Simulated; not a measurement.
# Rb4La2, r2SCAN: a self-consistent calculation at fixed positions

Program: an electronic-structure code (development build), plane waves with its own PAW datasets. The cell is a known structure type with other elements put in, at an estimated volume. It was generated, and needn't be a real material.

## Input

Lengths are in Å, energies in eV and positions fractional. Keys for the starting density, mixing and convergence are left out.

```yaml
crystal:
  lattice:
    - [0.0, 5.026308, 5.026308]
    - [5.026308, 0.0, 5.026308]
    - [5.026308, 5.026308, 0.0]
  atoms:
    - { symbol: Rb, position: [0.625, 0.625, 0.625] }
    - { symbol: Rb, position: [0.125, 0.625, 0.625] }
    - { symbol: Rb, position: [0.625, 0.625, 0.125] }
    - { symbol: Rb, position: [0.625, 0.125, 0.625] }
    - { symbol: La, position: [0.0, 0.0, 0.0] }
    - { symbol: La, position: [0.25, 0.25, 0.25] }
kpoints:
  mp_grid: { grid: [3, 3, 3], shift: [0.0, 0.0, 0.0] }
magnetization:
  spin_polarized: false
scf:
  occupations: { method: fermi_dirac, width: 0.0327 }
  lower_state_search: "off"
hamiltonian:
  pseudopotentials: { kind: paw }
  xc: r2scan
basis:
  ecutwfc: 500
```

## Result

- Free energy: -25636.1723 eV per cell, -4272.6954 eV per atom (its zero depends on the PAW datasets)
- Energy extrapolated to zero smearing: -25636.1603 eV per cell
- Valence electrons: 58
- k-points at the start of the run: 4
- Spin: not polarised

Electrons near each atom are the smooth valence density's integral over a sphere (radii in Å: Rb 1.40, La 1.40). The spheres may overlap, only waves up to 11 Å⁻¹ are summed, and the values aren't ionic charges.

| Atom | Electrons |
|---|---|
| Rb 1 | 7.52 |
| Rb 2 | 7.52 |
| Rb 3 | 7.52 |
| Rb 4 | 7.52 |
| La 5 | 8.13 |
| La 6 | 8.13 |

Long-wave Fourier components of the smooth valence density, as its integral over the cell times exp(-iG·r), in electrons:

| h k l | d, Å | Re | Im |
|---|---|---|---|
| 0 0 1 | 5.804 | -1.72 | 1.72 |
| 0 1 0 | 5.804 | -1.72 | 1.72 |
| 1 0 0 | 5.804 | -1.72 | 1.72 |
| 1 1 1 | 5.804 | -1.72 | -1.72 |
| 0 1 -1 | 3.554 | 9.88 | 0.00 |
| 1 0 -1 | 3.554 | 9.88 | 0.00 |
| 1 1 2 | 3.554 | 9.88 | 0.00 |
| 1 2 1 | 3.554 | 9.88 | 0.00 |
| 1 -1 0 | 3.554 | 9.88 | 0.00 |
| 2 1 1 | 3.554 | 9.88 | 0.00 |
| 0 1 2 | 3.031 | 9.87 | 9.87 |
| 0 2 1 | 3.031 | 9.87 | 9.87 |
| 1 0 2 | 3.031 | 9.87 | 9.87 |
| 1 1 -1 | 3.031 | 9.87 | -9.87 |

This state isn't known to be the ground state.
